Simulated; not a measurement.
# OCFH3, r2SCAN: a self-consistent calculation at fixed positions

Program: an electronic-structure code (development build), plane waves with its own PAW datasets. The system is an isolated atom, molecule or cluster in a periodic box.

## Input

Lengths are in Å, energies in eV and positions fractional. Keys for the starting density, mixing and convergence are left out.

```yaml
crystal:
  lattice:
    - [11.632047, 0.0, 0.0]
    - [0.0, 11.845728, 0.0]
    - [0.0, 0.0, 11.286361]
  atoms:
    - { symbol: O, position: [0.56849518, 0.491929918, 0.579227589] }
    - { symbol: C, position: [0.466564096, 0.532696957, 0.525169516] }
    - { symbol: F, position: [0.591732281, 0.40090309, 0.528825556] }
    - { symbol: H, position: [0.475773849, 0.540531828, 0.420772411] }
    - { symbol: H, position: [0.442673012, 0.59909691, 0.556309358] }
    - { symbol: H, position: [0.408267719, 0.464798504, 0.52153682] }
kpoints:
  mp_grid: { grid: [1, 1, 1], shift: [0.0, 0.0, 0.0] }
magnetization:
  spin_polarized: false
scf:
  occupations: { method: gaussian, width: 0.0568 }
  lower_state_search: "off"
hamiltonian:
  pseudopotentials: { kind: paw }
  xc: r2scan
basis:
  ecutwfc: 500
```

## Result

- Free energy: -1671.7479 eV per cell, -278.6246 eV per atom (its zero depends on the PAW datasets)
- Energy extrapolated to zero smearing: -1671.7479 eV per cell
- Valence electrons: 20
- k-points at the start of the run: 1
- Spin: not polarised

Electrons near each atom are the smooth valence density's integral over a sphere (radii in Å: O 0.95, C 1.06, F 0.96, H 0.66). The spheres may overlap, only waves up to 11 Å⁻¹ are summed, and the values aren't ionic charges.

| Atom | Electrons |
|---|---|
| O 1 | 6.21 |
| C 2 | 4.94 |
| F 3 | 7.06 |
| H 4 | 0.78 |
| H 5 | 1.15 |
| H 6 | 0.94 |

Long-wave Fourier components of the smooth valence density, as its integral over the cell times exp(-iG·r), in electrons:

| h k l | d, Å | Re | Im |
|---|---|---|---|
| 0 1 0 | 11.846 | -17.9 | -2.99 |
| 1 0 0 | 11.632 | -17.5 | 4.51 |
| 0 0 1 | 11.286 | -18.4 | 4.69 |
| 1 1 0 | 8.300 | 18.3 | -1.51 |
| 1 -1 0 | 8.300 | 13.2 | -6.12 |
| 0 1 1 | 8.171 | 17.1 | -1.39 |
| 0 1 -1 | 8.171 | 15.7 | 7.19 |
| 1 0 1 | 8.100 | 14.5 | -8.18 |
| 1 0 -1 | 8.100 | 17.7 | -0.05 |
| 1 1 1 | 6.686 | -15.9 | 5.42 |
| 1 1 -1 | 6.686 | -17.7 | -3.01 |
| 1 -1 1 | 6.686 | -9.93 | 8.94 |
| 1 -1 -1 | 6.686 | -14.0 | 2.44 |
| 0 2 0 | 5.923 | 12.6 | 4.49 |

This state isn't known to be the ground state.
